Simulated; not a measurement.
# TmBi2BrO4Ir6Hf2, a composed functional: a self-consistent calculation at fixed positions

Program: an electronic-structure code (development build), plane waves with its own PAW datasets. The cell is a stack of two films. It was generated, and needn't be a real material.

## Input

Lengths are in Å, energies in eV and positions fractional. Keys for the starting density, mixing and convergence are left out.

```yaml
crystal:
  lattice:
    - [3.986728, 0.007673, 0.012356]
    - [0.007673, 3.82968, 0.182702]
    - [0.055761, 0.824503, 17.895384]
  atoms:
    - { symbol: Tm, position: [0.714228, 0.804461, 0.105708] }
    - { symbol: Bi, position: [0.233772, 0.299422, 0.477657] }
    - { symbol: Bi, position: [0.218735, 0.293258, 0.244023] }
    - { symbol: Br, position: [0.728188, 0.78923, 0.356774] }
    - { symbol: O, position: [0.219636, 0.790424, 0.030932] }
    - { symbol: O, position: [0.716599, 0.305625, 0.030814] }
    - { symbol: O, position: [0.226366, 0.791018, 0.181347] }
    - { symbol: O, position: [0.715695, 0.296815, 0.180993] }
    - { symbol: Ir, position: [0.424648, 0.747416, 0.58323] }
    - { symbol: Ir, position: [0.427066, 0.750998, 0.811474] }
    - { symbol: Ir, position: [0.938591, 0.2445, 0.58242] }
    - { symbol: Ir, position: [0.919375, 0.250017, 0.808214] }
    - { symbol: Ir, position: [0.930739, 0.744691, 0.695479] }
    - { symbol: Ir, position: [0.919486, 0.755653, 0.926846] }
    - { symbol: Hf, position: [0.420486, 0.24474, 0.693622] }
    - { symbol: Hf, position: [0.41704, 0.248222, 0.926878] }
kpoints:
  mp_grid: { grid: [5, 5, 1], shift: [0.0, 0.0, 0.0] }
magnetization:
  spin_polarized: false
scf:
  occupations: { method: fermi_dirac }
  lower_state_search: standard
hamiltonian:
  pseudopotentials: { kind: paw }
  xc: { exchange: r2scan, correlation: pbe }
basis:
  ecutwfc: 500
```

## Result

- Free energy: -145953.0317 eV per cell, -9122.0645 eV per atom (its zero depends on the PAW datasets)
- Energy extrapolated to zero smearing: -145952.8152 eV per cell
- Valence electrons: 238
- k-points at the start of the run: 13
- Spin: not polarised

Electrons near each atom are the smooth valence density's integral over a sphere (radii in Å: Tm 1.40, Bi 1.40, Br 1.40, O 0.95, Ir 1.40, Hf 1.40). The spheres may overlap, only waves up to 11 Å⁻¹ are summed, and the values aren't ionic charges.

| Atom | Electrons |
|---|---|
| Tm 1 | 20.79 |
| Bi 2 | 13.18 |
| Bi 3 | 12.68 |
| Br 4 | 6.11 |
| O 5 | 5.57 |
| O 6 | 5.62 |
| O 7 | 5.74 |
| O 8 | 5.72 |
| Ir 9 | 16.14 |
| Ir 10 | 16.12 |
| Ir 11 | 16.51 |
| Ir 12 | 16.11 |
| Ir 13 | 16.18 |
| Ir 14 | 15.99 |
| Hf 15 | 24.28 |
| Hf 16 | 23.97 |

Long-wave Fourier components of the smooth valence density, as its integral over the cell times exp(-iG·r), in electrons:

| h k l | d, Å | Re | Im |
|---|---|---|---|
| 0 0 1 | 17.835 | 23.0 | 57.1 |
| 0 0 2 | 8.918 | -7.08 | -25.1 |
| 0 0 3 | 5.945 | -4.30 | 18.0 |
| 0 0 4 | 4.459 | -9.69 | 17.0 |
| 1 0 0 | 3.987 | -15.1 | -7.02 |
| 1 0 1 | 3.896 | 0.66 | 11.5 |
| 1 0 -1 | 3.886 | -17.2 | 27.2 |
| 0 1 0 | 3.817 | 1.96 | -13.4 |
| 0 1 1 | 3.806 | 20.3 | 15.2 |
| 0 1 -1 | 3.663 | -6.98 | 15.9 |
| 1 0 2 | 3.648 | 13.1 | 5.18 |
| 0 1 2 | 3.634 | 15.5 | -0.10 |
| 1 0 -2 | 3.631 | -14.2 | 1.30 |
| 0 0 5 | 3.567 | -16.7 | 11.4 |

This state isn't known to be the ground state.
